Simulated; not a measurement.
# Br2Cd, PBE: a self-consistent calculation at fixed positions

Program: an electronic-structure code (development build), plane waves with its own PAW datasets. The cell is a crystal's, with a point defect. It was generated, and needn't be a real material.

## Input

Lengths are in Å, energies in eV and positions fractional. Keys for the starting density, mixing and convergence are left out.

```yaml
crystal:
  lattice:
    - [1.991269, 3.450079, -0.003489]
    - [-1.984498, 3.44617, -0.012984]
    - [0.012703, -2.313731, 6.267587]
  atoms:
    - { symbol: Br, position: [0.941654, 0.017239, 0.98641] }
    - { symbol: Cd, position: [0.219956, 0.342228, 0.752099] }
    - { symbol: Br, position: [0.767982, 0.740783, 0.250394] }
kpoints:
  mp_grid: { grid: [5, 5, 3], shift: [0.0, 0.5, 0.0] }
magnetization:
  spin_polarized: false
scf:
  occupations: { method: fermi_dirac }
  lower_state_search: "off"
hamiltonian:
  pseudopotentials: { kind: paw }
  xc: pbe
basis:
  ecutwfc: 420
```

## Result

- Free energy: -13820.3737 eV per cell, -4606.7912 eV per atom (its zero depends on the PAW datasets)
- Energy extrapolated to zero smearing: -13820.3700 eV per cell
- Valence electrons: 34
- k-points at the start of the run: 38
- Spin: not polarised

Electrons near each atom are the smooth valence density's integral over a sphere (radii in Å: Br 1.40, Cd 1.40). The spheres may overlap, only waves up to 11 Å⁻¹ are summed, and the values aren't ionic charges.

| Atom | Electrons |
|---|---|
| Br 1 | 6.12 |
| Cd 2 | 18.59 |
| Br 3 | 6.05 |

Long-wave Fourier components of the smooth valence density, as its integral over the cell times exp(-iG·r), in electrons:

| h k l | d, Å | Re | Im |
|---|---|---|---|
| 0 0 1 | 6.262 | 5.84 | 12.5 |
| 1 1 -1 | 3.394 | 8.52 | 10.5 |
| 1 0 0 | 3.392 | 6.32 | -9.46 |
| 0 1 0 | 3.381 | -4.70 | -8.89 |
| 0 1 -1 | 3.238 | -12.0 | 6.65 |
| 1 0 -1 | 3.234 | -13.9 | -1.71 |
| 1 1 0 | 3.232 | -13.2 | 6.44 |
| 0 0 2 | 3.131 | -13.9 | 1.19 |
| 1 1 -2 | 2.786 | 16.8 | -4.53 |
| 1 0 1 | 2.781 | 17.1 | 3.06 |
| 0 1 1 | 2.767 | 15.4 | -6.97 |
| 0 1 -2 | 2.546 | 8.18 | 7.61 |
| 1 0 -2 | 2.538 | -0.90 | 10.0 |
| 1 1 1 | 2.534 | -2.83 | -8.29 |

This state isn't known to be the ground state.
